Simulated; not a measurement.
# CdPr, r2SCAN: a self-consistent calculation at fixed positions

Program: an electronic-structure code (development build), plane waves with its own PAW datasets. The cell is disordered. It was generated, and needn't be a real material.

## Input

Lengths are in Å, energies in eV and positions fractional. Keys for the starting density, mixing and convergence are left out.

```yaml
crystal:
  lattice:
    - [3.84743, -0.417451, -0.009179]
    - [-0.094249, 4.333871, -0.037786]
    - [0.128329, -0.212668, 3.457885]
  atoms:
    - { symbol: Cd, position: [0.203884, 0.40478, 0.568898] }
    - { symbol: Pr, position: [0.752797, 0.879733, 0.977832] }
kpoints:
  mp_grid: { grid: [5, 4, 5], shift: [0.5, 0.0, 0.0] }
magnetization:
  spin_polarized: false
scf:
  occupations: { method: fermi_dirac }
  lower_state_search: standard
hamiltonian:
  pseudopotentials: { kind: paw }
  xc: r2scan
basis:
  ecutwfc: 500
```

## Result

- Free energy: -15215.7646 eV per cell, -7607.8823 eV per atom (its zero depends on the PAW datasets)
- Energy extrapolated to zero smearing: -15215.5950 eV per cell
- Valence electrons: 33
- k-points at the start of the run: 51
- Spin: not polarised

Electrons near each atom are the smooth valence density's integral over a sphere (radii in Å: Cd 1.40, Pr 1.40). The spheres may overlap, only waves up to 11 Å⁻¹ are summed, and the values aren't ionic charges.

| Atom | Electrons |
|---|---|
| Cd 1 | 18.84 |
| Pr 2 | 10.41 |

Long-wave Fourier components of the smooth valence density, as the integral over the cell of the density times exp(-iG·r), in electrons:

| h k l | d, Å | Re | Im |
|---|---|---|---|
| 0 1 0 | 4.289 | -7.46 | -3.51 |
| 1 0 0 | 3.836 | 4.58 | -7.45 |
| 0 0 1 | 3.456 | -6.84 | 7.13 |
| 1 -1 0 | 3.058 | 8.09 | 17.1 |
| 0 1 -1 | 2.783 | 10.5 | 13.8 |
| 1 1 0 | 2.694 | -12.8 | 11.3 |
| 1 0 1 | 2.610 | 1.19 | 16.4 |
| 0 1 1 | 2.608 | 14.7 | 5.45 |
| 1 0 -1 | 2.527 | -7.13 | 13.0 |
| 1 -1 1 | 2.378 | -5.23 | -5.09 |
| 1 -1 -1 | 2.212 | 3.89 | -8.21 |
| 1 1 -1 | 2.145 | 7.91 | 0.07 |
| 0 2 0 | 2.145 | 3.82 | 12.2 |
| 1 1 1 | 2.106 | 2.03 | -6.89 |

This state isn't known to be the ground state. Spin polarisation was switched off, and a magnetic state may lie much lower.
